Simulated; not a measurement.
# YHg, PBE: a self-consistent calculation at fixed positions

Program: an electronic-structure code (development build), plane waves with its own PAW datasets. The cell is a known structure type with other elements put in, then strained and with its atoms displaced. It was generated, and needn't be a real material.

## Input

Lengths are in Å, energies in eV and positions fractional. Keys for the starting density, mixing and convergence are left out.

```yaml
crystal:
  lattice:
    - [3.56703, -0.036778, -0.035501]
    - [-0.036778, 3.64073, 0.012062]
    - [-0.035501, 0.012062, 3.650515]
  atoms:
    - { symbol: "Y", position: [0.500905, 0.505989, 0.483013] }
    - { symbol: Hg, position: [0.99768, 0.984376, 0.001804] }
kpoints:
  mp_grid: { grid: [5, 5, 5], shift: [0.0, 0.5, 0.0] }
magnetization:
  spin_polarized: false
scf:
  occupations: { method: fermi_dirac }
  lower_state_search: "off"
hamiltonian:
  pseudopotentials: { kind: paw }
  xc: pbe
basis:
  ecutwfc: 420
```

## Result

- Free energy: -17663.0855 eV per cell, -8831.5427 eV per atom (its zero depends on the PAW datasets)
- Energy extrapolated to zero smearing: -17663.0484 eV per cell
- Valence electrons: 31
- k-points at the start of the run: 63
- Spin: not polarised

Electrons near each atom are the smooth valence density's integral over a sphere (radii in Å: Y 1.40, Hg 1.40). The spheres may overlap, only waves up to 11 Å⁻¹ are summed, and the values aren't ionic charges.

| Atom | Electrons |
|---|---|
| Y 1 | 8.89 |
| Hg 2 | 18.74 |

Long-wave Fourier components of the smooth valence density, as its integral over the cell times exp(-iG·r), in electrons:

| h k l | d, Å | Re | Im |
|---|---|---|---|
| 0 0 1 | 3.650 | 8.07 | -0.85 |
| 0 1 0 | 3.640 | 7.95 | 1.66 |
| 1 0 0 | 3.566 | 7.97 | 0.24 |
| 0 1 1 | 2.586 | 15.1 | 1.24 |
| 1 0 -1 | 2.576 | 15.0 | -0.20 |
| 1 -1 0 | 2.574 | 15.0 | -0.77 |
| 0 1 -1 | 2.569 | 14.9 | 0.56 |
| 1 0 1 | 2.526 | 14.7 | 0.45 |
| 1 1 0 | 2.522 | 14.6 | 1.01 |
| 1 -1 -1 | 2.122 | 5.12 | -0.36 |
| 1 -1 1 | 2.085 | 5.01 | -1.21 |
| 1 1 -1 | 2.084 | 4.98 | 1.48 |
| 1 1 1 | 2.066 | 4.92 | 0.62 |
| 0 0 2 | 1.825 | 8.85 | 0.34 |

This state isn't known to be the ground state.
